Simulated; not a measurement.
# Sn2Au2Yb2, a composed functional: a self-consistent calculation at fixed positions

Program: an electronic-structure code (development build), plane waves with its own PAW datasets. The cell is a known structure type with other elements put in, at an estimated volume. It was generated, and needn't be a real material.

## Input

Lengths are in Å, energies in eV and positions fractional. Keys for the starting density, mixing and convergence are left out.

```yaml
crystal:
  lattice:
    - [4.545509, 0.0, 0.0]
    - [-2.272754, 3.936528, 0.0]
    - [0.0, 0.0, 7.50921]
  atoms:
    - { symbol: Sn, position: [0.3333, 0.6667, 0.48] }
    - { symbol: Sn, position: [0.6666, 0.3333, 0.98] }
    - { symbol: Au, position: [0.3333, 0.6667, 0.046] }
    - { symbol: Au, position: [0.6666, 0.3333, 0.546] }
    - { symbol: Yb, position: [0.0, 0.0, 0.0] }
    - { symbol: Yb, position: [0.0, 0.0, 0.5] }
kpoints:
  mp_grid: { grid: [5, 5, 3], shift: [0.0, 0.0, 0.0] }
magnetization:
  spin_polarized: false
scf:
  occupations: { method: cold, width: 0.0361 }
  lower_state_search: standard
hamiltonian:
  pseudopotentials: { kind: paw }
  xc: { exchange: r2scan, correlation: pbesol }
basis:
  ecutwfc: 500
```

## Result

- Free energy: -66081.4116 eV per cell, -11013.5686 eV per atom (its zero depends on the PAW datasets)
- Energy extrapolated to zero smearing: -66081.4115 eV per cell
- Valence electrons: 114
- k-points at the start of the run: 24
- Spin: not polarised

Electrons near each atom are the smooth valence density's integral over a sphere (radii in Å: Sn 1.40, Au 1.40, Yb 1.40). The spheres may overlap, only waves up to 11 Å⁻¹ are summed, and the values aren't ionic charges.

| Atom | Electrons |
|---|---|
| Sn 1 | 12.71 |
| Sn 2 | 12.71 |
| Au 3 | 18.25 |
| Au 4 | 18.25 |
| Yb 5 | 22.62 |
| Yb 6 | 22.62 |

Long-wave Fourier components of the smooth valence density, as the integral over the cell of the density times exp(-iG·r), in electrons:

| h k l | d, Å | Re | Im |
|---|---|---|---|
| 0 1 0 | 3.937 | 13.3 | 0.00 |
| 1 0 0 | 3.937 | 13.3 | -0.01 |
| 1 -1 0 | 3.937 | 13.3 | -0.01 |
| 0 0 2 | 3.755 | 79.2 | -10.3 |
| 0 1 1 | 3.486 | 8.48 | 6.14 |
| 0 1 -1 | 3.486 | -8.48 | 6.14 |
| 1 0 1 | 3.486 | -8.48 | -6.14 |
| 1 0 -1 | 3.486 | 8.48 | -6.13 |
| 1 -1 1 | 3.486 | 8.48 | 6.14 |
| 1 -1 -1 | 3.486 | -8.48 | 6.13 |
| 0 1 2 | 2.717 | 15.1 | 3.92 |
| 0 1 -2 | 2.717 | 15.1 | -3.92 |
| 1 0 2 | 2.717 | 15.1 | 3.91 |
| 1 0 -2 | 2.717 | 15.1 | -3.92 |

This state isn't known to be the ground state.
